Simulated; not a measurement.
# Ni2GaNb, RPBE: a self-consistent calculation at fixed positions

Program: an electronic-structure code (development build), plane waves with its own PAW datasets. The cell is a known structure type with other elements put in, then strained and with its atoms displaced. It was generated, and needn't be a real material.

## Input

Lengths are in Å, energies in eV and positions fractional. Keys for the starting density, mixing and convergence are left out.

```yaml
crystal:
  lattice:
    - [0.002877, 2.946528, 2.943047]
    - [2.995014, 0.041657, 2.904267]
    - [3.020929, 2.933663, 0.015742]
  atoms:
    - { symbol: Ni, position: [0.286816, 0.222029, 0.188333] }
    - { symbol: Ni, position: [0.768083, 0.75929, 0.683685] }
    - { symbol: Ga, position: [0.974609, 0.998365, 0.029433] }
    - { symbol: Nb, position: [0.495741, 0.515505, 0.52785] }
kpoints:
  mp_grid: { grid: [5, 5, 5], shift: [0.5, 0.5, 0.0] }
magnetization:
  spin_polarized: false
scf:
  occupations: { method: fermi_dirac }
  lower_state_search: "off"
hamiltonian:
  pseudopotentials: { kind: paw }
  xc: rpbe
basis:
  ecutwfc: 420
```

## Result

- Free energy: -20037.4471 eV per cell, -5009.3618 eV per atom (its zero depends on the PAW datasets)
- Energy extrapolated to zero smearing: -20037.4064 eV per cell
- Valence electrons: 62
- k-points at the start of the run: 63
- Spin: not polarised

Electrons near each atom are the smooth valence density's integral over a sphere (radii in Å: Ni 1.38, Ga 1.40, Nb 1.40). The spheres may overlap, only waves up to 11 Å⁻¹ are summed, and the values aren't ionic charges.

| Atom | Electrons |
|---|---|
| Ni 1 | 18.22 |
| Ni 2 | 18.20 |
| Ga 3 | 12.60 |
| Nb 4 | 11.69 |

Long-wave Fourier components of the smooth valence density, as the integral over the cell of the density times exp(-iG·r), in electrons:

| h k l | d, Å | Re | Im |
|---|---|---|---|
| 1 1 1 | 3.426 | 1.01 | 1.41 |
| 1 0 0 | 3.421 | 0.18 | 1.64 |
| 0 0 1 | 3.400 | 1.55 | -0.59 |
| 0 1 0 | 3.361 | 5.42 | 1.05 |
| 0 1 1 | 3.006 | -8.78 | -15.6 |
| 1 0 1 | 2.919 | -10.7 | -7.37 |
| 1 1 0 | 2.915 | -11.3 | 4.12 |
| 1 1 2 | 2.104 | 27.5 | 10.8 |
| 1 0 -1 | 2.101 | 28.9 | -8.61 |
| 1 2 1 | 2.085 | 30.9 | 5.92 |
| 1 -1 0 | 2.084 | 31.7 | -3.34 |
| 2 1 1 | 2.082 | 32.4 | 2.67 |
| 0 1 -1 | 2.044 | 30.5 | -5.46 |
| 0 1 2 | 1.808 | 2.12 | -2.23 |

This state isn't known to be the ground state. Spin polarisation was switched off, and a magnetic state may lie much lower.
